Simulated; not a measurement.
# Lu6Sb2Fe, PBE: a self-consistent calculation at fixed positions

Program: an electronic-structure code (development build), plane waves with its own PAW datasets. The cell is strained, with displaced atoms. It was generated, and needn't be a real material.

## Input

Lengths are in Å, energies in eV and positions fractional. Keys for the starting density, mixing and convergence are left out.

```yaml
crystal:
  lattice:
    - [8.094941, 0.023577, 0.051224]
    - [-4.027052, 6.965831, 0.054211]
    - [0.026386, 0.047477, 4.162952]
  atoms:
    - { symbol: Lu, position: [0.615406, 0.986999, 0.497993] }
    - { symbol: Lu, position: [0.412574, 0.411891, 0.478162] }
    - { symbol: Lu, position: [0.047895, 0.630003, 0.505013] }
    - { symbol: Sb, position: [0.268931, 0.623858, 0.054547] }
    - { symbol: Sb, position: [0.696785, 0.332641, 0.969083] }
    - { symbol: Lu, position: [0.292519, 0.059494, 0.036666] }
    - { symbol: Lu, position: [0.744456, 0.747564, 0.95734] }
    - { symbol: Lu, position: [0.987051, 0.204366, 0.078168] }
    - { symbol: Fe, position: [0.055587, 0.002116, 0.534839] }
kpoints:
  mp_grid: { grid: [3, 3, 4], shift: [0.5, 0.0, 0.0] }
magnetization:
  spin_polarized: false
scf:
  occupations: { method: fermi_dirac, width: 0.0689 }
  lower_state_search: "off"
hamiltonian:
  pseudopotentials: { kind: paw }
  xc: pbe
basis:
  ecutwfc: 420
```

## Result

- Free energy: -105846.3267 eV per cell, -11760.7030 eV per atom (its zero depends on the PAW datasets)
- Energy extrapolated to zero smearing: -105846.2544 eV per cell
- Valence electrons: 196
- k-points at the start of the run: 19
- Spin: not polarised

Electrons near each atom are the smooth valence density's integral over a sphere (radii in Å: Lu 1.40, Sb 1.40, Fe 1.40). The spheres may overlap, only waves up to 11 Å⁻¹ are summed, and the values aren't ionic charges.

| Atom | Electrons |
|---|---|
| Lu 1 | 22.79 |
| Lu 2 | 22.81 |
| Lu 3 | 22.94 |
| Sb 4 | 13.38 |
| Sb 5 | 13.26 |
| Lu 6 | 22.98 |
| Lu 7 | 22.83 |
| Lu 8 | 22.96 |
| Fe 9 | 15.59 |

Long-wave Fourier components of the smooth valence density, as its integral over the cell times exp(-iG·r), in electrons:

| h k l | d, Å | Re | Im |
|---|---|---|---|
| 1 0 0 | 7.019 | 9.40 | -6.72 |
| 1 -1 0 | 6.984 | 14.4 | 0.80 |
| 0 1 0 | 6.976 | 14.0 | -3.37 |
| 0 0 1 | 4.162 | 4.98 | -9.80 |
| 2 -1 0 | 4.047 | -24.0 | 1.55 |
| 1 1 0 | 4.042 | -8.38 | 12.2 |
| 1 -2 0 | 4.023 | 1.41 | 9.25 |
| 1 0 1 | 3.615 | -6.73 | 6.20 |
| 0 1 1 | 3.611 | -5.25 | -12.7 |
| 1 -1 -1 | 3.576 | 0.26 | -4.84 |
| 1 -1 1 | 3.574 | 20.0 | 1.47 |
| 1 0 -1 | 3.545 | 20.7 | 11.4 |
| 0 1 -1 | 3.539 | 20.0 | -10.8 |
| 2 0 0 | 3.509 | 1.52 | -13.2 |

This state isn't known to be the ground state.
